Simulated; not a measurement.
# WC, PBE: a self-consistent calculation at fixed positions

Program: an electronic-structure code (development build), plane waves with its own PAW datasets. The cell matches entry 2102286 of the Crystallography Open Database, at 0.996 times its volume per atom.

## Input

Lengths are in Å, energies in eV and positions fractional. Keys for the starting density, mixing and convergence are left out.

```yaml
crystal:
  lattice:
    - [2.896397, 0.0, 0.0]
    - [-1.448198, 2.508357, 0.0]
    - [0.0, 0.0, 2.825205]
  atoms:
    - { symbol: W, position: [0.0, 0.0, 0.0] }
    - { symbol: C, position: [0.66667, 0.33333, 0.5] }
kpoints:
  mp_grid: { grid: [7, 7, 6], shift: [0.0, 0.0, 0.5] }
magnetization:
  spin_polarized: false
scf:
  occupations: { method: fermi_dirac }
  lower_state_search: "off"
hamiltonian:
  pseudopotentials: { kind: paw }
  xc: pbe
basis:
  ecutwfc: 420
```

## Result

- Free energy: -10636.0501 eV per cell, -5318.0250 eV per atom (its zero depends on the PAW datasets)
- Energy extrapolated to zero smearing: -10636.0446 eV per cell
- Valence electrons: 18
- k-points at the start of the run: 24
- Spin: not polarised

Electrons near each atom are the smooth valence density's integral over a sphere (radii in Å: W 1.40, C 1.06). The spheres may overlap, only waves up to 11 Å⁻¹ are summed, and the values aren't ionic charges.

| Atom | Electrons |
|---|---|
| W 1 | 13.03 |
| C 2 | 4.12 |

Long-wave Fourier components of the smooth valence density, as its integral over the cell times exp(-iG·r), in electrons:

| h k l | d, Å | Re | Im |
|---|---|---|---|
| 0 0 1 | 2.825 | 4.59 | 0.00 |
| 0 1 0 | 2.508 | 4.83 | -1.61 |
| 1 0 0 | 2.508 | 4.83 | 1.61 |
| 1 -1 0 | 2.508 | 4.83 | -1.61 |
| 0 1 1 | 1.876 | 3.88 | 0.92 |
| 0 1 -1 | 1.876 | 3.88 | 0.92 |
| 1 0 1 | 1.876 | 3.88 | -0.92 |
| 1 0 -1 | 1.876 | 3.88 | -0.92 |
| 1 -1 1 | 1.876 | 3.88 | 0.92 |
| 1 -1 -1 | 1.876 | 3.88 | 0.92 |
| 1 1 0 | 1.448 | 2.03 | 0.00 |
| 1 -2 0 | 1.448 | 2.03 | 0.00 |
| 2 -1 0 | 1.448 | 2.03 | 0.00 |
| 0 0 2 | 1.413 | 1.83 | 0.00 |

This state isn't known to be the ground state.
